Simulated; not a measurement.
# Cs2FeF6Na, PBE: a self-consistent calculation at fixed positions

Program: an electronic-structure code (development build), plane waves with its own PAW datasets. The cell matches entry 1540079 of the Crystallography Open Database, at 1.014 times its volume per atom.

## Input

Lengths are in Å, energies in eV and positions fractional. Keys for the starting density, mixing and convergence are left out.

```yaml
crystal:
  lattice:
    - [0.0, 4.39019657, 4.39019657]
    - [4.39019657, 0.0, 4.39019657]
    - [4.39019657, 4.39019657, 0.0]
  atoms:
    - { symbol: Cs, position: [0.25, 0.25, 0.25] }
    - { symbol: Cs, position: [0.75, 0.75, 0.75] }
    - { symbol: Fe, position: [0.0, 0.0, 0.0] }
    - { symbol: F, position: [0.7769, 0.2231, 0.2231] }
    - { symbol: F, position: [0.2231, 0.7769, 0.2231] }
    - { symbol: F, position: [0.2231, 0.7769, 0.7769] }
    - { symbol: F, position: [0.7769, 0.2231, 0.7769] }
    - { symbol: F, position: [0.2231, 0.2231, 0.7769] }
    - { symbol: F, position: [0.7769, 0.7769, 0.2231] }
    - { symbol: Na, position: [0.5, 0.5, 0.5] }
kpoints:
  mp_grid: { grid: [4, 4, 4], shift: [0.0, 0.0, 0.0] }
magnetization:
  spin_polarized: true
scf:
  occupations: { method: cold, width: 0.1008 }
hamiltonian:
  pseudopotentials: { kind: paw }
  xc: pbe
basis:
  ecutwfc: 420
```

## Result

- Free energy: -22168.0319 eV per cell, -2216.8032 eV per atom (its zero depends on the PAW datasets)
- Energy extrapolated to zero smearing: -22168.0319 eV per cell
- Valence electrons: 85
- k-points at the start of the run: 8
- Spin: collinear
- Total spin moment of the cell: about 5.0 μB

Electrons near each atom are the smooth valence density's integral over a sphere (radii in Å: Cs 1.40, Fe 1.40, F 0.96, Na 1.40). The spheres may overlap, only waves up to 11 Å⁻¹ are summed, and the values aren't ionic charges. The spin moments are the program's own, from other spheres that don't overlap.

| Atom | Electrons | Spin moment, μB |
|---|---|---|
| Cs 1 | 6.71 | 0.00 |
| Cs 2 | 6.71 | 0.00 |
| Fe 3 | 15.89 | 3.91 |
| F 4 | 6.70 | 0.11 |
| F 5 | 6.70 | 0.11 |
| F 6 | 6.70 | 0.11 |
| F 7 | 6.70 | 0.11 |
| F 8 | 6.70 | 0.11 |
| F 9 | 6.70 | 0.11 |
| Na 10 | 8.26 | 0.01 |

Long-wave Fourier components of the smooth valence density, as the integral over the cell of the density times exp(-iG·r), in electrons:

| h k l | d, Å | Re | Im |
|---|---|---|---|
| 0 0 1 | 5.069 | 12.4 | 0.00 |
| 0 1 0 | 5.069 | 12.4 | 0.00 |
| 1 0 0 | 5.069 | 12.4 | 0.00 |
| 1 1 1 | 5.069 | 12.4 | 0.00 |
| 0 1 1 | 4.390 | 23.5 | 0.00 |
| 1 0 1 | 4.390 | 23.5 | 0.00 |
| 1 1 0 | 4.390 | 23.5 | 0.00 |
| 0 1 -1 | 3.104 | 14.5 | 0.00 |
| 1 0 -1 | 3.104 | 14.5 | 0.00 |
| 1 1 2 | 3.104 | 14.5 | 0.00 |
| 1 -1 0 | 3.104 | 14.5 | 0.00 |
| 1 2 1 | 3.104 | 14.5 | 0.00 |
| 2 1 1 | 3.104 | 14.5 | 0.00 |
| 0 1 2 | 2.647 | 2.50 | 0.00 |

This state isn't known to be the ground state.
